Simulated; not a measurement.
# KAlS2O8, r2SCAN: a self-consistent calculation at fixed positions

Program: an electronic-structure code (development build), plane waves with its own PAW datasets. The cell is strained, with displaced atoms. It was generated, and needn't be a real material.

## Input

Lengths are in Å, energies in eV and positions fractional. Keys for the starting density, mixing and convergence are left out.

```yaml
crystal:
  lattice:
    - [4.589252, 0.005192, 6.3e-05]
    - [-2.290129, 3.981489, -0.005707]
    - [0.000107, -0.011085, 7.769579]
  atoms:
    - { symbol: K, position: [0.98678, 0.982939, 0.002545] }
    - { symbol: Al, position: [0.971128, 0.982852, 0.496598] }
    - { symbol: S, position: [0.328721, 0.665027, 0.22192] }
    - { symbol: S, position: [0.644116, 0.331967, 0.777748] }
    - { symbol: O, position: [0.333545, 0.65893, 0.030319] }
    - { symbol: O, position: [0.670898, 0.349209, 0.986346] }
    - { symbol: O, position: [0.312889, 0.355955, 0.310717] }
    - { symbol: O, position: [0.651042, 0.965169, 0.315558] }
    - { symbol: O, position: [0.01375, 0.681942, 0.313914] }
    - { symbol: O, position: [0.360092, 0.36117, 0.685294] }
    - { symbol: O, position: [0.994311, 0.694438, 0.692994] }
    - { symbol: O, position: [0.633845, 0.981911, 0.684151] }
kpoints:
  mp_grid: { grid: [5, 5, 3], shift: [0.5, 0.0, 0.5] }
magnetization:
  spin_polarized: false
scf:
  occupations: { method: fermi_dirac }
  lower_state_search: "off"
hamiltonian:
  pseudopotentials: { kind: paw }
  xc: r2scan
basis:
  ecutwfc: 500
```

## Result

- Free energy: -8439.2216 eV per cell, -703.2685 eV per atom (its zero depends on the PAW datasets)
- Energy extrapolated to zero smearing: -8439.2216 eV per cell
- Valence electrons: 72
- k-points at the start of the run: 38
- Spin: not polarised

Electrons near each atom are the smooth valence density's integral over a sphere (radii in Å: K 1.40, Al 1.40, S 1.32, O 0.95). The spheres may overlap, only waves up to 11 Å⁻¹ are summed, and the values aren't ionic charges.

| Atom | Electrons |
|---|---|
| K 1 | 7.95 |
| Al 2 | 2.01 |
| S 3 | 8.50 |
| S 4 | 7.25 |
| O 5 | 5.88 |
| O 6 | 5.69 |
| O 7 | 5.87 |
| O 8 | 5.83 |
| O 9 | 5.77 |
| O 10 | 5.81 |
| O 11 | 5.65 |
| O 12 | 5.63 |

Long-wave Fourier components of the smooth valence density, as the integral over the cell of the density times exp(-iG·r), in electrons:

| h k l | d, Å | Re | Im |
|---|---|---|---|
| 0 0 1 | 7.770 | 5.72 | -0.76 |
| 0 1 0 | 3.984 | -2.18 | 4.16 |
| 1 0 0 | 3.981 | -2.86 | -0.46 |
| 1 -1 0 | 3.973 | 0.55 | 0.57 |
| 0 0 2 | 3.885 | -10.9 | -0.99 |
| 0 1 -1 | 3.549 | -6.83 | -0.97 |
| 1 0 -1 | 3.545 | 7.47 | 2.22 |
| 0 1 1 | 3.541 | 5.16 | -0.01 |
| 1 0 1 | 3.541 | -6.02 | -0.98 |
| 1 -1 1 | 3.539 | 8.44 | -0.34 |
| 1 -1 -1 | 3.535 | -7.97 | -1.47 |
| 0 1 -2 | 2.785 | -0.06 | -1.56 |
| 1 0 -2 | 2.782 | 5.87 | 0.03 |
| 1 -1 2 | 2.780 | 4.22 | -0.43 |

This state isn't known to be the ground state.
